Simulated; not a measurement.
# Cs2Au2Te2, PBE: a self-consistent calculation at fixed positions

Program: an electronic-structure code (development build), plane waves with its own PAW datasets. The cell matches entry 1510107 of the Crystallography Open Database, at 1.036 times its volume per atom.

## Input

Lengths are in Å, energies in eV and positions fractional. Keys for the starting density, mixing and convergence are left out.

```yaml
crystal:
  lattice:
    - [6.284372, 0.0, 0.0]
    - [0.0, 5.389929, 0.0]
    - [0.0, 0.0, 7.256725]
  atoms:
    - { symbol: Cs, position: [0.25, 0.5, 0.7107] }
    - { symbol: Cs, position: [0.75, 0.5, 0.2893] }
    - { symbol: Au, position: [0.0, 0.0, 0.0] }
    - { symbol: Au, position: [0.5, 0.0, 0.0] }
    - { symbol: Te, position: [0.25, 0.0, 0.2907] }
    - { symbol: Te, position: [0.75, 0.0, 0.7093] }
kpoints:
  mp_grid: { grid: [3, 4, 3], shift: [0.0, 0.5, 0.0] }
magnetization:
  spin_polarized: false
scf:
  occupations: { method: fermi_dirac }
  lower_state_search: "off"
hamiltonian:
  pseudopotentials: { kind: paw }
  xc: pbe
basis:
  ecutwfc: 420
```

## Result

- Free energy: -51604.4275 eV per cell, -8600.7379 eV per atom (its zero depends on the PAW datasets)
- Energy extrapolated to zero smearing: -51604.4274 eV per cell
- Valence electrons: 88
- k-points at the start of the run: 8
- Spin: not polarised

Electrons near each atom are the smooth valence density's integral over a sphere (radii in Å: Cs 1.40, Au 1.40, Te 1.40). The spheres may overlap, only waves up to 11 Å⁻¹ are summed, and the values aren't ionic charges.

| Atom | Electrons |
|---|---|
| Cs 1 | 6.68 |
| Cs 2 | 6.68 |
| Au 3 | 17.85 |
| Au 4 | 17.85 |
| Te 5 | 14.17 |
| Te 6 | 14.17 |

Long-wave Fourier components of the smooth valence density, as its integral over the cell times exp(-iG·r), in electrons:

| h k l | d, Å | Re | Im |
|---|---|---|---|
| 0 0 1 | 7.257 | 24.0 | 0.00 |
| 0 1 0 | 5.390 | 46.9 | 0.00 |
| 1 0 1 | 4.751 | -13.9 | 0.00 |
| 1 0 -1 | 4.751 | 13.9 | 0.00 |
| 0 1 1 | 4.327 | 26.2 | 0.00 |
| 0 1 -1 | 4.327 | 26.2 | 0.00 |
| 0 0 2 | 3.628 | 0.63 | 0.00 |
| 1 1 1 | 3.564 | -28.5 | 0.00 |
| 1 1 -1 | 3.564 | 28.5 | 0.00 |
| 1 -1 1 | 3.564 | -28.5 | 0.00 |
| 1 -1 -1 | 3.564 | 28.5 | 0.00 |
| 1 0 2 | 3.142 | 6.61 | 0.00 |
| 1 0 -2 | 3.142 | -6.61 | 0.00 |
| 2 0 0 | 3.142 | -1.76 | 0.00 |

This state isn't known to be the ground state.
